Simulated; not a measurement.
# Re2Pt4O8, r2SCAN: a self-consistent calculation at fixed positions

Program: an electronic-structure code (development build), plane waves with its own PAW datasets. The cell is a known structure type with other elements put in, at an estimated volume. It was generated, and needn't be a real material.

## Input

Lengths are in Å, energies in eV and positions fractional. Keys for the starting density, mixing and convergence are left out.

```yaml
crystal:
  lattice:
    - [5.667957, 0.0, 0.0]
    - [-2.628115, 5.574663, 0.0]
    - [-1.657832, -1.492105, 4.634767]
  atoms:
    - { symbol: Re, position: [0.75, 0.8609, 0.143] }
    - { symbol: Re, position: [0.25, 0.1391, 0.857] }
    - { symbol: Pt, position: [0.0, 0.5, 0.5] }
    - { symbol: Pt, position: [0.5, 0.0, 0.5] }
    - { symbol: Pt, position: [0.0, 0.5, 0.0] }
    - { symbol: Pt, position: [0.5, 0.5, 0.5] }
    - { symbol: O, position: [0.598, 0.282, 0.35] }
    - { symbol: O, position: [0.402, 0.718, 0.65] }
    - { symbol: O, position: [0.336, 0.5, 0.12] }
    - { symbol: O, position: [0.664, 0.5, 0.88] }
    - { symbol: O, position: [0.163, 0.85, 0.176] }
    - { symbol: O, position: [0.837, 0.15, 0.824] }
    - { symbol: O, position: [0.127, 0.274, 0.481] }
    - { symbol: O, position: [0.873, 0.726, 0.519] }
kpoints:
  mp_grid: { grid: [4, 4, 4], shift: [0.5, 0.5, 0.0] }
magnetization:
  spin_polarized: false
scf:
  occupations: { method: fermi_dirac, width: 0.0154 }
  lower_state_search: "off"
hamiltonian:
  pseudopotentials: { kind: paw }
  xc: r2scan
basis:
  ecutwfc: 500
```

## Result

- Free energy: -76432.4389 eV per cell, -5459.4599 eV per atom (its zero depends on the PAW datasets)
- Energy extrapolated to zero smearing: -76432.4345 eV per cell
- Valence electrons: 150
- k-points at the start of the run: 32
- Spin: not polarised

Electrons near each atom are the smooth valence density's integral over a sphere (radii in Å: Re 1.40, Pt 1.40, O 0.95). The spheres may overlap, only waves up to 11 Å⁻¹ are summed, and the values aren't ionic charges.

| Atom | Electrons |
|---|---|
| Re 1 | 13.22 |
| Re 2 | 13.22 |
| Pt 3 | 18.52 |
| Pt 4 | 18.20 |
| Pt 5 | 18.56 |
| Pt 6 | 18.82 |
| O 7 | 6.02 |
| O 8 | 6.02 |
| O 9 | 5.97 |
| O 10 | 5.97 |
| O 11 | 5.89 |
| O 12 | 5.89 |
| O 13 | 5.90 |
| O 14 | 5.90 |

Long-wave Fourier components of the smooth valence density, as its integral over the cell times exp(-iG·r), in electrons:

| h k l | d, Å | Re | Im |
|---|---|---|---|
| 0 1 0 | 5.306 | -22.7 | 0.00 |
| 1 -1 0 | 4.914 | -8.03 | 0.00 |
| 1 0 0 | 4.656 | -0.99 | 0.00 |
| 0 0 1 | 4.635 | -18.5 | 0.00 |
| 1 0 -1 | 4.308 | 16.7 | 0.00 |
| 0 1 -1 | 4.183 | -4.58 | 0.00 |
| 1 -1 -1 | 3.674 | 6.53 | 0.00 |
| 1 -1 1 | 3.134 | 7.41 | 0.00 |
| 1 1 -1 | 3.090 | -14.5 | 0.00 |
| 0 1 1 | 3.057 | 13.1 | 0.00 |
| 1 -2 0 | 3.047 | 4.20 | 0.00 |
| 1 1 0 | 2.865 | -20.8 | 0.00 |
| 1 0 1 | 2.758 | 20.7 | 0.00 |
| 2 -1 -1 | 2.737 | -24.9 | 0.00 |

This state isn't known to be the ground state.
